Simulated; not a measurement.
# Sn4Nd4Ir4, PBE: a self-consistent calculation at fixed positions

Program: an electronic-structure code (development build), plane waves with its own PAW datasets. The cell is a known structure type with other elements put in, then strained and with its atoms displaced. It was generated, and needn't be a real material.

## Input

Lengths are in Å, energies in eV and positions fractional. Keys for the starting density, mixing and convergence are left out.

```yaml
crystal:
  lattice:
    - [7.444999, 0.012851, -0.004896]
    - [0.007921, 4.615974, 0.006638]
    - [-0.005163, 0.011357, 7.87181]
  atoms:
    - { symbol: Sn, position: [0.315008, 0.264591, 0.409381] }
    - { symbol: Sn, position: [0.176191, 0.707346, 0.902809] }
    - { symbol: Sn, position: [0.805966, 0.245981, 0.094748] }
    - { symbol: Sn, position: [0.700825, 0.767935, 0.604703] }
    - { symbol: Nd, position: [0.002176, 0.255182, 0.678302] }
    - { symbol: Nd, position: [0.504296, 0.743494, 0.202347] }
    - { symbol: Nd, position: [0.531782, 0.228948, 0.819398] }
    - { symbol: Nd, position: [0.002361, 0.71456, 0.301346] }
    - { symbol: Ir, position: [0.202027, 0.289995, 0.075645] }
    - { symbol: Ir, position: [0.299942, 0.727395, 0.594824] }
    - { symbol: Ir, position: [0.688112, 0.256617, 0.414794] }
    - { symbol: Ir, position: [0.792377, 0.738776, 0.913363] }
kpoints:
  mp_grid: { grid: [3, 4, 3], shift: [0.0, 0.5, 0.5] }
magnetization:
  spin_polarized: false
scf:
  occupations: { method: fermi_dirac }
  lower_state_search: "off"
hamiltonian:
  pseudopotentials: { kind: paw }
  xc: pbe
basis:
  ecutwfc: 420
```

## Result

- Free energy: -101163.0648 eV per cell, -8430.2554 eV per atom (its zero depends on the PAW datasets)
- Energy extrapolated to zero smearing: -101161.9533 eV per cell
- Valence electrons: 180
- k-points at the start of the run: 18
- Spin: not polarised

Electrons near each atom are the smooth valence density's integral over a sphere (radii in Å: Sn 1.40, Nd 1.40, Ir 1.40). The spheres may overlap, only waves up to 11 Å⁻¹ are summed, and the values aren't ionic charges.

| Atom | Electrons |
|---|---|
| Sn 1 | 12.50 |
| Sn 2 | 12.62 |
| Sn 3 | 12.51 |
| Sn 4 | 12.54 |
| Nd 5 | 11.56 |
| Nd 6 | 11.55 |
| Nd 7 | 11.57 |
| Nd 8 | 11.54 |
| Ir 9 | 16.03 |
| Ir 10 | 15.94 |
| Ir 11 | 15.96 |
| Ir 12 | 16.04 |

Long-wave Fourier components of the smooth valence density, as its integral over the cell times exp(-iG·r), in electrons:

| h k l | d, Å | Re | Im |
|---|---|---|---|
| 0 0 1 | 7.872 | 0.62 | 1.64 |
| 1 0 0 | 7.445 | -0.61 | 3.15 |
| 1 0 -1 | 5.413 | 15.0 | -0.18 |
| 1 0 1 | 5.405 | 12.8 | 2.95 |
| 0 1 0 | 4.616 | -10.8 | -0.34 |
| 0 1 1 | 3.987 | -18.3 | 3.32 |
| 0 1 -1 | 3.977 | 13.1 | -2.23 |
| 0 0 2 | 3.936 | 12.1 | -0.06 |
| 1 1 0 | 3.929 | -3.83 | 10.0 |
| 1 -1 0 | 3.917 | -5.07 | 6.13 |
| 2 0 0 | 3.723 | -33.6 | -6.32 |
| 1 1 1 | 3.518 | -10.9 | 1.65 |
| 1 1 -1 | 3.513 | -10.3 | 2.25 |
| 1 -1 -1 | 3.511 | 8.13 | 1.53 |

This state isn't known to be the ground state.
